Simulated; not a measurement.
# Pt2S2Hf2, PBEsol +U with spin-orbit coupling: a self-consistent calculation at fixed positions

Program: an electronic-structure code (development build), plane waves with its own PAW datasets. The cell is a known structure type with other elements put in, then strained and with its atoms displaced. It was generated, and needn't be a real material.

## Input

Lengths are in Å, energies in eV and positions fractional. Keys for the starting density, mixing and convergence are left out.

```yaml
crystal:
  lattice:
    - [3.536235, 0.014603, 0.016886]
    - [0.014603, 3.516898, 0.000614]
    - [0.038378, 0.001396, 7.972288]
  atoms:
    - { symbol: Pt, position: [0.986727, 0.002308, 0.99581] }
    - { symbol: Pt, position: [0.511729, 0.49042, 0.00335] }
    - { symbol: S, position: [0.993949, 0.50639, 0.61766] }
    - { symbol: S, position: [0.503917, 0.00839, 0.394375] }
    - { symbol: Hf, position: [0.988682, 0.493555, 0.276398] }
    - { symbol: Hf, position: [0.521794, 0.998673, 0.735488] }
kpoints:
  mp_grid: { grid: [5, 5, 3], shift: [0.5, 0.5, 0.5] }
magnetization:
  noncollinear: true
  spin_orbit: true
scf:
  occupations: { method: gaussian, width: 0.0276 }
hamiltonian:
  pseudopotentials: { kind: paw_fr }
  xc: pbesol
  hubbard:
    projectors: all-electron-ortho-atomic
    sites: [{ species: Pt, l: d, u: 5.17, j: 0.61 }]
basis:
  ecutwfc: 420
```

## Result

- Free energy: -57840.1184 eV per cell, -9640.0197 eV per atom (its zero depends on the PAW datasets)
- Energy extrapolated to zero smearing: -57840.1178 eV per cell
- Valence electrons: 100
- k-points at the start of the run: 38
- Spin: spinor wavefunctions, with every site's spin moment under 0.01 μB

Electrons near each atom are the smooth valence density's integral over a sphere (radii in Å: Pt 1.40, S 1.32, Hf 1.40). The spheres may overlap, only waves up to 11 Å⁻¹ are summed, and the values aren't ionic charges.

| Atom | Electrons |
|---|---|
| Pt 1 | 17.62 |
| Pt 2 | 17.61 |
| S 3 | 5.50 |
| S 4 | 5.49 |
| Hf 5 | 24.01 |
| Hf 6 | 24.10 |

Eigenvalues of the Hubbard occupation matrices (spin and orbital together):

- Pt 1 5d: 0.83 0.83 0.87 0.87 0.91 0.91 0.94 0.94 0.96 0.96
- Pt 2 5d: 0.83 0.83 0.87 0.87 0.92 0.92 0.94 0.94 0.97 0.97

Long-wave Fourier components of the smooth valence density, as its integral over the cell times exp(-iG·r), in electrons:

| h k l | d, Å | Re | Im |
|---|---|---|---|
| 0 0 1 | 7.972 | 19.1 | 0.63 |
| 0 0 2 | 3.986 | -10.9 | 2.97 |
| 1 0 0 | 3.536 | 0.11 | 6.15 |
| 0 1 0 | 3.517 | 0.05 | -1.58 |
| 1 0 1 | 3.244 | -2.47 | -30.3 |
| 1 0 -1 | 3.221 | 0.02 | 32.6 |
| 0 1 1 | 3.218 | 0.15 | 32.0 |
| 0 1 -1 | 3.217 | 2.29 | -33.4 |
| 1 0 2 | 2.658 | 0.23 | 3.18 |
| 0 0 3 | 2.657 | 33.1 | -1.41 |
| 0 1 2 | 2.638 | 0.11 | -3.36 |
| 0 1 -2 | 2.637 | -0.73 | 2.86 |
| 1 0 -2 | 2.633 | 0.14 | -6.58 |
| 1 1 0 | 2.504 | -16.0 | 0.90 |

This state isn't known to be the ground state.
